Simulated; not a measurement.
# C2H5, revPBE0: a self-consistent calculation at fixed positions

Program: an electronic-structure code (development build), plane waves with its own PAW datasets. The system is an isolated atom, molecule or cluster in a periodic box.

## Input

Lengths are in Å, energies in eV and positions fractional. Keys for the starting density, mixing and convergence are left out.

```yaml
crystal:
  lattice:
    - [10.041283, 0.0, 0.0]
    - [0.0, 9.788875, 0.0]
    - [0.0, 0.0, 9.508589]
  atoms:
    - { symbol: C, position: [0.448066103, 0.512799413, 0.499101069] }
    - { symbol: C, position: [0.566267811, 0.418266864, 0.50463813], spin: 1.0 }
    - { symbol: H, position: [0.419300899, 0.536736546, 0.392470529] }
    - { symbol: H, position: [0.468450135, 0.603400092, 0.555994014] }
    - { symbol: H, position: [0.358460622, 0.467533387, 0.549658424] }
    - { symbol: H, position: [0.59310953, 0.396599908, 0.607529471] }
    - { symbol: H, position: [0.641539378, 0.469498193, 0.445270188] }
kpoints:
  mp_grid: { grid: [1, 1, 1], shift: [0, 0, 0] }
magnetization:
  spin_polarized: true
scf:
  occupations: { method: fermi_dirac }
hamiltonian:
  pseudopotentials: { kind: paw }
  xc: revpbe0
basis:
  ecutwfc: 420
```

## Result

- Free energy: -582.7034 eV per cell, -83.2433 eV per atom (its zero depends on the PAW datasets)
- Valence electrons: 13
- k-points at the start of the run: 1
- Spin: collinear
- Total spin moment of the cell: about 1.0 μB

Electrons near each atom are the smooth valence density's integral over a sphere (radii in Å: C 1.06, H 0.66). The spheres may overlap, only waves up to 11 Å⁻¹ are summed, and the values aren't ionic charges. The spin moments are the program's own, from other spheres that don't overlap.

| Atom | Electrons | Spin moment, μB |
|---|---|---|
| C 1 | 4.69 | 0.00 |
| C 2 | 4.34 | 0.16 |
| H 3 | 0.90 | 0.00 |
| H 4 | 0.92 | 0.02 |
| H 5 | 0.86 | 0.01 |
| H 6 | 0.95 | 0.00 |
| H 7 | 0.91 | 0.00 |

Long-wave Fourier components of the smooth valence density, as its integral over the cell times exp(-iG·r), in electrons:

| h k l | d, Å | Re | Im |
|---|---|---|---|
| 1 0 0 | 10.041 | -10.9 | 0.20 |
| 0 1 0 | 9.789 | -11.4 | -1.78 |
| 0 0 1 | 9.509 | -11.8 | 0.35 |
| 1 1 0 | 7.009 | 10.9 | 1.44 |
| 1 -1 0 | 7.009 | 8.19 | -1.29 |
| 1 0 1 | 6.904 | 9.81 | -0.49 |
| 1 0 -1 | 6.904 | 10.0 | 0.14 |
| 0 1 1 | 6.821 | 10.7 | 1.43 |
| 0 1 -1 | 6.821 | 10.1 | 1.81 |
| 1 1 1 | 5.642 | -10.1 | -1.06 |
| 1 1 -1 | 5.642 | -9.74 | -1.56 |
| 1 -1 1 | 5.642 | -7.21 | 1.27 |
| 1 -1 -1 | 5.642 | -7.81 | 1.10 |
| 2 0 0 | 5.021 | 6.08 | -0.15 |

This state isn't known to be the ground state.
